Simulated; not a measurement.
# Co2O6Ba2, r2SCAN: a self-consistent calculation at fixed positions

Program: an electronic-structure code (development build), plane waves with its own PAW datasets. The cell is a known structure type with other elements put in, at an estimated volume. It was generated, and needn't be a real material.

## Input

Lengths are in Å, energies in eV and positions fractional. Keys for the starting density, mixing and convergence are left out.

```yaml
crystal:
  lattice:
    - [0.0, 3.87792023, 3.87792023]
    - [3.87792023, 0.0, 3.87792023]
    - [3.87792023, 3.87792023, 0.0]
  symmetry: { detect: false, time_reversal: true }
  atoms:
    - { symbol: Co, position: [0.0, 0.0, 0.0], spin: 5.0 }
    - { symbol: Co, position: [0.5, 0.5, 0.5], spin: 5.0 }
    - { symbol: O, position: [0.75, 0.25, 0.25] }
    - { symbol: O, position: [0.25, 0.75, 0.75] }
    - { symbol: O, position: [0.25, 0.75, 0.25] }
    - { symbol: O, position: [0.75, 0.25, 0.75] }
    - { symbol: O, position: [0.25, 0.25, 0.75] }
    - { symbol: O, position: [0.75, 0.75, 0.25] }
    - { symbol: Ba, position: [0.25, 0.25, 0.25] }
    - { symbol: Ba, position: [0.75, 0.75, 0.75] }
kpoints:
  mp_grid: { grid: [4, 4, 4], shift: [0.0, 0.0, 0.0] }
magnetization:
  spin_polarized: true
scf:
  occupations: { method: gaussian, width: 0.0446 }
hamiltonian:
  pseudopotentials: { kind: paw }
  xc: r2scan
basis:
  ecutwfc: 500
```

## Result

- Free energy: -25606.4664 eV per cell, -2560.6466 eV per atom (its zero depends on the PAW datasets)
- Energy extrapolated to zero smearing: -25606.4651 eV per cell
- Valence electrons: 90
- k-points at the start of the run: 36
- Spin: collinear
- Total spin moment of the cell: about 5.5 μB

Electrons near each atom are the smooth valence density's integral over a sphere (radii in Å: Co 1.39, O 0.95, Ba 1.40). The spheres may overlap, only waves up to 11 Å⁻¹ are summed, and the values aren't ionic charges. The spin moments are the program's own, from other spheres that don't overlap.

| Atom | Electrons | Spin moment, μB |
|---|---|---|
| Co 1 | 17.45 | 2.08 |
| Co 2 | 17.44 | 2.18 |
| O 3 | 5.68 | 0.14 |
| O 4 | 5.68 | 0.14 |
| O 5 | 5.68 | 0.14 |
| O 6 | 5.68 | 0.14 |
| O 7 | 5.68 | 0.16 |
| O 8 | 5.68 | 0.16 |
| Ba 9 | 7.48 | 0.02 |
| Ba 10 | 7.48 | 0.02 |

Long-wave Fourier components of the smooth valence density, as the integral over the cell of the density times exp(-iG·r), in electrons:

| h k l | d, Å | Re | Im |
|---|---|---|---|
| 0 1 1 | 3.878 | 27.3 | 0.00 |
| 1 0 1 | 3.878 | 27.3 | 0.00 |
| 1 1 0 | 3.878 | 27.4 | 0.00 |
| 0 1 -1 | 2.742 | 20.7 | 0.00 |
| 1 0 -1 | 2.742 | 20.7 | 0.00 |
| 1 1 2 | 2.742 | 20.7 | 0.00 |
| 1 2 1 | 2.742 | 20.7 | 0.00 |
| 1 -1 0 | 2.742 | 20.7 | 0.00 |
| 2 1 1 | 2.742 | 20.7 | 0.00 |
| 1 1 -1 | 2.338 | 0.04 | 0.00 |
| 2 2 1 | 2.338 | 0.04 | 0.00 |
| 1 2 0 | 2.338 | 0.04 | 0.00 |
| 2 1 0 | 2.338 | 0.04 | 0.00 |
| 0 2 0 | 2.239 | -3.40 | 0.00 |

This state isn't known to be the ground state.
